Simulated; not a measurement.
# P4Pb8, r2SCAN: a self-consistent calculation at fixed positions

Program: an electronic-structure code (development build), plane waves with its own PAW datasets. The cell is a known structure type with other elements put in, then strained and with its atoms displaced. It was generated, and needn't be a real material.

## Input

Lengths are in Å, energies in eV and positions fractional. Keys for the starting density, mixing and convergence are left out.

```yaml
crystal:
  lattice:
    - [11.978245, -0.009588, -0.003752]
    - [-0.005291, 6.636962, -0.009928]
    - [-0.001098, -0.005267, 3.49927]
  atoms:
    - { symbol: P, position: [0.119698, 0.39903, 0.256353] }
    - { symbol: P, position: [0.876396, 0.597777, 0.749209] }
    - { symbol: P, position: [0.639563, 0.102193, 0.747784] }
    - { symbol: P, position: [0.377305, 0.877609, 0.254129] }
    - { symbol: Pb, position: [0.044512, 0.825661, 0.251754] }
    - { symbol: Pb, position: [0.934245, 0.192668, 0.805958] }
    - { symbol: Pb, position: [0.579274, 0.648822, 0.679255] }
    - { symbol: Pb, position: [0.420838, 0.303013, 0.311933] }
    - { symbol: Pb, position: [0.704755, 0.354809, 0.29087] }
    - { symbol: Pb, position: [0.28679, 0.652063, 0.750708] }
    - { symbol: Pb, position: [0.212145, 0.145947, 0.807031] }
    - { symbol: Pb, position: [0.78973, 0.863916, 0.238342] }
kpoints:
  mp_grid: { grid: [2, 3, 5], shift: [0.5, 0.5, 0.5] }
magnetization:
  spin_polarized: false
scf:
  occupations: { method: fermi_dirac, width: 0.0864 }
  lower_state_search: "off"
hamiltonian:
  pseudopotentials: { kind: paw }
  xc: r2scan
basis:
  ecutwfc: 500
```

## Result

- Free energy: -98397.9001 eV per cell, -8199.8250 eV per atom (its zero depends on the PAW datasets)
- Energy extrapolated to zero smearing: -98397.8330 eV per cell
- Valence electrons: 132
- k-points at the start of the run: 15
- Spin: not polarised

Electrons near each atom are the smooth valence density's integral over a sphere (radii in Å: P 1.39, Pb 1.40). The spheres may overlap, only waves up to 11 Å⁻¹ are summed, and the values aren't ionic charges.

| Atom | Electrons |
|---|---|
| P 1 | 4.40 |
| P 2 | 4.42 |
| P 3 | 4.49 |
| P 4 | 4.47 |
| Pb 5 | 12.01 |
| Pb 6 | 12.04 |
| Pb 7 | 12.03 |
| Pb 8 | 12.02 |
| Pb 9 | 12.27 |
| Pb 10 | 12.17 |
| Pb 11 | 12.14 |
| Pb 12 | 12.15 |

Long-wave Fourier components of the smooth valence density, as its integral over the cell times exp(-iG·r), in electrons:

| h k l | d, Å | Re | Im |
|---|---|---|---|
| 1 0 0 | 11.978 | 1.64 | 1.88 |
| 0 1 0 | 6.637 | -0.85 | -2.08 |
| 2 0 0 | 5.989 | -10.7 | 1.62 |
| 1 -1 0 | 5.809 | 17.9 | -1.96 |
| 1 1 0 | 5.801 | 15.2 | 0.53 |
| 2 -1 0 | 4.450 | -3.59 | 2.76 |
| 2 1 0 | 4.443 | 3.25 | 3.84 |
| 3 0 0 | 3.993 | 9.16 | 2.34 |
| 0 0 1 | 3.499 | -2.80 | -0.96 |
| 3 -1 0 | 3.424 | -3.03 | -4.85 |
| 3 1 0 | 3.419 | -6.65 | -1.26 |
| 1 0 -1 | 3.359 | -2.72 | -2.86 |
| 1 0 1 | 3.358 | 22.4 | -3.67 |
| 0 2 0 | 3.318 | -25.7 | -0.94 |

This state isn't known to be the ground state.
